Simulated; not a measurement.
# Au2Cr2S4, LDA with spin-orbit coupling: a self-consistent calculation at fixed positions

Program: an electronic-structure code (development build), plane waves with its own PAW datasets. The cell is strained, with displaced atoms. It was generated, and needn't be a real material.

## Input

Lengths are in Å, energies in eV and positions fractional. Keys for the starting density, mixing and convergence are left out.

```yaml
crystal:
  lattice:
    - [5.199512, 3.050635, 0.09436]
    - [-1.670671, 2.942381, 0.017097]
    - [1.812538, 1.103258, 7.145937]
  atoms:
    - { symbol: Au, position: [0.16252, 0.010776, 0.514326] }
    - { symbol: Au, position: [0.668086, 0.52397, 0.488308] }
    - { symbol: Cr, position: [0.177345, 0.491203, 0.01847], spin: 3, spin_axis: [0.8624, 0.50598, 0.01565] }
    - { symbol: Cr, position: [0.685531, 0.993082, 0.010015], spin: 3, spin_axis: [0.8624, 0.50598, 0.01565] }
    - { symbol: S, position: [0.072229, 0.995586, 0.815934] }
    - { symbol: S, position: [0.552969, 0.464202, 0.832649] }
    - { symbol: S, position: [0.255171, 0.028919, 0.183063] }
    - { symbol: S, position: [0.755003, 0.518362, 0.194488] }
kpoints:
  mp_grid: { grid: [3, 5, 3], shift: [0.5, 0.0, 0.0] }
magnetization:
  noncollinear: true
  spin_orbit: true
scf:
  occupations: { method: fermi_dirac }
hamiltonian:
  pseudopotentials: { kind: paw_fr }
  xc: lda
total_charge: -1
basis:
  ecutwfc: 420
```

## Result

- Free energy: -35917.4296 eV per cell, -4489.6787 eV per atom (its zero depends on the PAW datasets)
- Energy extrapolated to zero smearing: -35917.3845 eV per cell
- Valence electrons: 91
- k-points at the start of the run: 45
- Spin: spinor wavefunctions
- Total spin moment of the cell: about (-1.2, 4.8, -0.5) μB

Electrons near each atom are the smooth valence density's integral over a sphere (radii in Å: Au 1.40, Cr 1.40, S 1.32). The spheres may overlap, only waves up to 11 Å⁻¹ are summed, and the values aren't ionic charges. The spin moments are the program's own, under a smooth weight round each atom that overlaps its neighbours', so an atom can show some of a neighbour's spin and they needn't add up to the total.

| Atom | Electrons | Spin moment (x, y, z), μB |
|---|---|---|
| Au 1 | 18.06 | 0.00, 0.00, 0.00 |
| Au 2 | 18.07 | 0.00, 0.00, 0.00 |
| Cr 3 | 13.92 | -0.48, 2.01, -0.19 |
| Cr 4 | 13.74 | -0.53, 2.13, -0.20 |
| S 5 | 5.72 | -0.01, 0.06, -0.01 |
| S 6 | 5.53 | -0.02, 0.07, -0.01 |
| S 7 | 5.69 | -0.02, 0.09, -0.01 |
| S 8 | 5.90 | -0.02, 0.07, -0.01 |

Long-wave Fourier components of the smooth valence density, as its integral over the cell times exp(-iG·r), in electrons:

| h k l | d, Å | Re | Im |
|---|---|---|---|
| 0 0 1 | 7.112 | -0.31 | -2.35 |
| 1 0 0 | 5.752 | 0.85 | 0.02 |
| 1 0 1 | 5.318 | 1.93 | 0.66 |
| 1 0 -1 | 3.933 | -2.37 | -1.20 |
| 0 0 2 | 3.556 | 38.0 | -3.41 |
| 1 0 2 | 3.535 | -4.58 | -2.46 |
| 0 1 0 | 3.383 | 0.15 | 0.11 |
| 0 1 1 | 3.067 | 0.36 | 1.28 |
| 0 1 -1 | 3.044 | -0.57 | -4.17 |
| 2 0 1 | 2.996 | 1.21 | 13.7 |
| 1 1 0 | 2.930 | 4.62 | -10.5 |
| 1 -1 0 | 2.902 | 11.5 | -8.30 |
| 1 1 1 | 2.877 | -17.5 | 40.0 |
| 2 0 0 | 2.876 | -24.2 | -36.5 |

This state isn't known to be the ground state.
